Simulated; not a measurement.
# Er2As4Cu2, r2SCAN +U: a self-consistent calculation at fixed positions

Program: an electronic-structure code (development build), plane waves with its own PAW datasets. The cell matches entry 8100827 of the Crystallography Open Database, at 1.032 times its volume per atom.

## Input

Lengths are in Å, energies in eV and positions fractional. Keys for the starting density, mixing and convergence are left out.

```yaml
crystal:
  lattice:
    - [3.90641213, 0.0, 0.0]
    - [0.0, 3.90641213, 0.0]
    - [0.0, 0.0, 9.90702502]
  atoms:
    - { symbol: Er, position: [0.25, 0.25, 0.23673], spin: 3.0 }
    - { symbol: Er, position: [0.75, 0.75, 0.76327], spin: 3.0 }
    - { symbol: As, position: [0.75, 0.25, 0.0], spin: 0.0 }
    - { symbol: As, position: [0.25, 0.75, 0.0], spin: 0.0 }
    - { symbol: As, position: [0.75, 0.75, 0.33681], spin: 0.0 }
    - { symbol: As, position: [0.25, 0.25, 0.66319], spin: 0.0 }
    - { symbol: Cu, position: [0.75, 0.25, 0.5], spin: 1.0 }
    - { symbol: Cu, position: [0.25, 0.75, 0.5], spin: 1.0 }
kpoints:
  mp_grid: { grid: [5, 5, 2], shift: [0.5, 0.5, 0.0] }
magnetization:
  spin_polarized: true
scf:
  occupations: { method: fermi_dirac }
hamiltonian:
  pseudopotentials: { kind: paw }
  xc: r2scan
  hubbard:
    projectors: all-electron-ortho-atomic
    sites:
      - { species: Cu, l: d, u_eff: 1.47 }
      - { species: Er, l: f, u_eff: 3.17 }
basis:
  ecutwfc: 500
```

## Result

- Free energy: -56926.5581 eV per cell, -7115.8198 eV per atom (its zero depends on the PAW datasets)
- Energy extrapolated to zero smearing: -56926.5160 eV per cell
- Valence electrons: 142
- k-points at the start of the run: 26 (the crystal's symmetry wasn't imposed)
- Spin: collinear
- Total spin moment of the cell: about 6.0 μB

Electrons near each atom are the smooth valence density's integral over a sphere (radii in Å: Er 1.40, As 1.40, Cu 1.40). The spheres may overlap, only waves up to 11 Å⁻¹ are summed, and the values aren't ionic charges. The spin moments are the program's own, from other spheres that don't overlap.

| Atom | Electrons | Spin moment, μB |
|---|---|---|
| Er 1 | 19.77 | 3.02 |
| Er 2 | 19.77 | 3.02 |
| As 3 | 14.04 | -0.01 |
| As 4 | 14.04 | -0.01 |
| As 5 | 14.36 | -0.02 |
| As 6 | 14.36 | -0.02 |
| Cu 7 | 18.65 | -0.01 |
| Cu 8 | 18.65 | -0.01 |

Long-wave Fourier components of the smooth valence density, as its integral over the cell times exp(-iG·r), in electrons:

| h k l | d, Å | Re | Im |
|---|---|---|---|
| 0 0 1 | 9.907 | -19.6 | 0.00 |
| 0 0 2 | 4.954 | 11.8 | 0.00 |
| 0 1 1 | 3.634 | -12.5 | 0.00 |
| 0 1 -1 | 3.634 | 12.5 | 0.00 |
| 1 0 1 | 3.634 | -12.5 | 0.00 |
| 1 0 -1 | 3.634 | 12.5 | 0.00 |
| 0 0 3 | 3.302 | 4.66 | 0.00 |
| 0 1 2 | 3.067 | -23.0 | 0.00 |
| 0 1 -2 | 3.067 | 23.0 | 0.00 |
| 1 0 2 | 3.067 | -23.0 | 0.00 |
| 1 0 -2 | 3.067 | 23.0 | 0.00 |
| 1 1 0 | 2.762 | 1.09 | 0.00 |
| 1 -1 0 | 2.762 | -1.09 | 0.00 |
| 1 1 1 | 2.661 | -1.63 | 0.00 |

This state isn't known to be the ground state. An open f shell has many self-consistent states, and a run often ends in a higher one.
